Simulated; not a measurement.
# Cr2F6, r2SCAN: a self-consistent calculation at fixed positions

Program: an electronic-structure code (development build), plane waves with its own PAW datasets. The cell matches entry 2102652 of the Crystallography Open Database, at 1.046 times its volume per atom.

## Input

Lengths are in Å, energies in eV and positions fractional. Keys for the starting density, mixing and convergence are left out.

```yaml
crystal:
  lattice:
    - [2.53085001, 1.4611861, 4.47133584]
    - [-2.53085001, 1.4611861, 4.47133584]
    - [0.0, -2.92237219, 4.47133584]
  atoms:
    - { symbol: Cr, position: [0.0, 0.0, 0.0] }
    - { symbol: Cr, position: [0.5, 0.5, 0.5] }
    - { symbol: F, position: [0.8653, 0.6347, 0.25] }
    - { symbol: F, position: [0.25, 0.8653, 0.6347] }
    - { symbol: F, position: [0.6347, 0.25, 0.8653] }
    - { symbol: F, position: [0.1347, 0.3653, 0.75] }
    - { symbol: F, position: [0.75, 0.1347, 0.3653] }
    - { symbol: F, position: [0.3653, 0.75, 0.1347] }
kpoints:
  mp_grid: { grid: [4, 4, 4], shift: [0.0, 0.0, 0.0] }
magnetization:
  spin_polarized: true
scf:
  occupations: { method: fermi_dirac }
hamiltonian:
  pseudopotentials: { kind: paw }
  xc: r2scan
basis:
  ecutwfc: 500
```

## Result

- Free energy: -11631.3398 eV per cell, -1453.9175 eV per atom (its zero depends on the PAW datasets)
- Energy extrapolated to zero smearing: -11631.3398 eV per cell
- Valence electrons: 70
- k-points at the start of the run: 36 (the crystal's symmetry wasn't imposed)
- Spin: collinear
- Total spin moment of the cell: about 0.0 μB

Electrons near each atom are the smooth valence density's integral over a sphere (radii in Å: Cr 1.40, F 0.96). The spheres may overlap, only waves up to 11 Å⁻¹ are summed, and the values aren't ionic charges. The spin moments are the program's own, from other spheres that don't overlap.

| Atom | Electrons | Spin moment, μB |
|---|---|---|
| Cr 1 | 13.96 | -2.40 |
| Cr 2 | 13.96 | 2.40 |
| F 3 | 6.77 | 0.00 |
| F 4 | 6.77 | 0.00 |
| F 5 | 6.77 | 0.00 |
| F 6 | 6.77 | 0.00 |
| F 7 | 6.77 | 0.00 |
| F 8 | 6.77 | 0.00 |

Long-wave Fourier components of the smooth valence density, as its integral over the cell times exp(-iG·r), in electrons:

| h k l | d, Å | Re | Im |
|---|---|---|---|
| 1 0 1 | 3.669 | 26.2 | 0.00 |
| 0 1 1 | 3.669 | 26.2 | 0.00 |
| 1 1 0 | 3.669 | 26.2 | 0.00 |
| 1 2 1 | 2.663 | 11.8 | 0.00 |
| 2 1 1 | 2.663 | 11.8 | 0.00 |
| 1 1 2 | 2.663 | 11.8 | 0.00 |
| 1 -1 0 | 2.531 | 2.79 | 0.00 |
| 0 1 -1 | 2.531 | 2.79 | 0.00 |
| 1 0 -1 | 2.531 | 2.79 | 0.00 |
| 2 2 2 | 2.236 | -12.0 | 0.00 |
| 0 2 1 | 2.203 | -20.4 | 0.00 |
| 2 0 1 | 2.203 | 20.4 | 0.00 |
| 2 1 0 | 2.203 | -20.4 | 0.00 |
| 1 2 0 | 2.203 | 20.4 | 0.00 |

This state isn't known to be the ground state.
